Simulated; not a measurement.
# TiB2Fe2, a composed functional: a self-consistent calculation at fixed positions

Program: an electronic-structure code (development build), plane waves with its own PAW datasets. The cell is a known structure type with other elements put in, then strained and with its atoms displaced. It was generated, and needn't be a real material.

## Input

Lengths are in Å, energies in eV and positions fractional. Keys for the starting density, mixing and convergence are left out.

```yaml
crystal:
  lattice:
    - [3.058463, -0.070873, 0.017749]
    - [1.663145, -5.5775, 0.039209]
    - [-0.017457, 0.015791, -2.879651]
  atoms:
    - { symbol: Ti, position: [0.996302, 0.004805, 0.000217], spin: 1.0 }
    - { symbol: B, position: [0.226502, 0.557677, 0.014937], spin: 0.0 }
    - { symbol: B, position: [0.781155, 0.444918, 0.991622], spin: 0.0 }
    - { symbol: Fe, position: [0.355161, 0.299073, 0.489192], spin: 4.0 }
    - { symbol: Fe, position: [0.658617, 0.70399, 0.497783], spin: 4.0 }
kpoints:
  mp_grid: { grid: [6, 3, 6], shift: [0, 0, 0] }
magnetization:
  spin_polarized: true
scf:
  occupations: { method: fermi_dirac }
hamiltonian:
  pseudopotentials: { kind: paw }
  xc:
    exchange: pbe
    correlation: pbe
    exx: { coeff: 0.251, omega: 0.222 }
basis:
  ecutwfc: 420
```

## Result

- Free energy: -11769.5121 eV per cell, -2353.9024 eV per atom (its zero depends on the PAW datasets)
- Energy extrapolated to zero smearing: -11769.4916 eV per cell
- Valence electrons: 50
- k-points at the start of the run: 56
- Spin: collinear
- Total spin moment of the cell: about 3.8 μB

Electrons near each atom are the smooth valence density's integral over a sphere (radii in Å: Ti 1.40, B 1.15, Fe 1.40). The spheres may overlap, only waves up to 11 Å⁻¹ are summed, and the values aren't ionic charges. The spin moments are the program's own, from other spheres that don't overlap.

| Atom | Electrons | Spin moment, μB |
|---|---|---|
| Ti 1 | 11.11 | -0.69 |
| B 2 | 3.63 | -0.03 |
| B 3 | 3.63 | -0.03 |
| Fe 4 | 16.36 | 2.43 |
| Fe 5 | 16.32 | 2.48 |

Long-wave Fourier components of the smooth valence density, as its integral over the cell times exp(-iG·r), in electrons:

| h k l | d, Å | Re | Im |
|---|---|---|---|
| 0 1 0 | 5.537 | -2.78 | -0.19 |
| 1 1 0 | 2.982 | -6.17 | 0.67 |
| 1 0 0 | 2.911 | -5.50 | 0.72 |
| 0 0 1 | 2.879 | -12.7 | -1.00 |
| 0 2 0 | 2.769 | -9.32 | -0.10 |
| 0 1 -1 | 2.566 | 10.8 | -0.54 |
| 0 1 1 | 2.544 | 9.75 | 0.04 |
| 1 2 0 | 2.410 | 23.4 | -1.34 |
| 1 -1 0 | 2.301 | 22.8 | -0.30 |
| 1 1 -1 | 2.086 | 15.4 | -1.00 |
| 1 1 1 | 2.057 | 16.1 | -0.19 |
| 1 0 -1 | 2.055 | 15.5 | -0.75 |
| 1 0 1 | 2.039 | 14.4 | 0.08 |
| 0 2 -1 | 2.006 | 19.2 | -1.09 |

This state isn't known to be the ground state.
